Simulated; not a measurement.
# Cu4La4Se4O4, PBE: a self-consistent calculation at fixed positions

Program: an electronic-structure code (development build), plane waves with its own PAW datasets. The cell is a slab in vacuum. It was generated, and needn't be a real material.

## Input

Lengths are in Å, energies in eV and positions fractional. Keys for the starting density, mixing and convergence are left out.

```yaml
crystal:
  lattice:
    - [4.089217, 0.0, 0.0]
    - [-0.089287, -8.815765, 0.0]
    - [0.0, 0.0, 20.23420504]
  atoms:
    - { symbol: Cu, position: [0.256578, 0.493276, 0.3498937] }
    - { symbol: Cu, position: [0.248183, 0.489602, 0.55332797] }
    - { symbol: Cu, position: [0.737151, 0.493059, 0.45099373] }
    - { symbol: Cu, position: [0.728139, 0.488934, 0.64956887] }
    - { symbol: La, position: [0.234528, 0.139213, 0.44996166] }
    - { symbol: La, position: [0.226317, 0.133701, 0.65161398] }
    - { symbol: La, position: [0.751572, 0.858095, 0.3485184] }
    - { symbol: La, position: [0.740223, 0.851779, 0.55125035] }
    - { symbol: Se, position: [0.239149, 0.665308, 0.45001953] }
    - { symbol: Se, position: [0.242449, 0.659382, 0.65311136] }
    - { symbol: Se, position: [0.755806, 0.325876, 0.35021077] }
    - { symbol: Se, position: [0.728352, 0.320626, 0.5530315] }
    - { symbol: O, position: [0.253324, 0.99719, 0.34688865] }
    - { symbol: O, position: [0.240269, 0.994862, 0.55123212] }
    - { symbol: O, position: [0.743398, 0.994512, 0.44976745] }
    - { symbol: O, position: [0.729011, 0.989153, 0.6517424] }
kpoints:
  mp_grid: { grid: [5, 2, 1], shift: [0.0, 0.5, 0.0] }
magnetization:
  spin_polarized: false
scf:
  occupations: { method: fermi_dirac }
hamiltonian:
  pseudopotentials: { kind: paw }
  xc: pbe
basis:
  ecutwfc: 420
```

## Result

- Free energy: -75664.6505 eV per cell, -4729.0407 eV per atom (its zero depends on the PAW datasets)
- Energy extrapolated to zero smearing: -75664.6380 eV per cell
- Valence electrons: 208
- k-points at the start of the run: 5
- Spin: not polarised

Electrons near each atom are the smooth valence density's integral over a sphere (radii in Å: Cu 1.40, La 1.40, Se 1.40, O 0.95). The spheres may overlap, only waves up to 11 Å⁻¹ are summed, and the values aren't ionic charges.

| Atom | Electrons |
|---|---|
| Cu 1 | 18.34 |
| Cu 2 | 18.49 |
| Cu 3 | 18.47 |
| Cu 4 | 18.37 |
| La 5 | 8.25 |
| La 6 | 8.21 |
| La 7 | 8.21 |
| La 8 | 8.26 |
| Se 9 | 15.14 |
| Se 10 | 15.01 |
| Se 11 | 15.02 |
| Se 12 | 15.18 |
| O 13 | 5.60 |
| O 14 | 5.68 |
| O 15 | 5.68 |
| O 16 | 5.60 |

Long-wave Fourier components of the smooth valence density, as the integral over the cell of the density times exp(-iG·r), in electrons:

| h k l | d, Å | Re | Im |
|---|---|---|---|
| 0 0 1 | 20.234 | -158 | 1.02 |
| 0 0 2 | 10.117 | 47.7 | -1.31 |
| 0 1 0 | 8.816 | -55.2 | -3.82 |
| 0 1 1 | 8.082 | 36.2 | 2.02 |
| 0 1 -1 | 8.082 | 48.4 | 4.12 |
| 0 0 3 | 6.745 | 36.5 | 0.89 |
| 0 1 2 | 6.646 | -9.57 | -0.08 |
| 0 1 -2 | 6.646 | -17.0 | -2.22 |
| 0 1 3 | 5.357 | -2.85 | -1.07 |
| 0 1 -3 | 5.357 | -18.7 | -0.95 |
| 0 0 4 | 5.059 | -45.2 | -0.32 |
| 0 2 0 | 4.408 | 54.6 | 6.17 |
| 0 1 4 | 4.388 | -6.03 | 1.22 |
| 0 1 -4 | 4.388 | 36.0 | 3.35 |

This state isn't known to be the ground state.
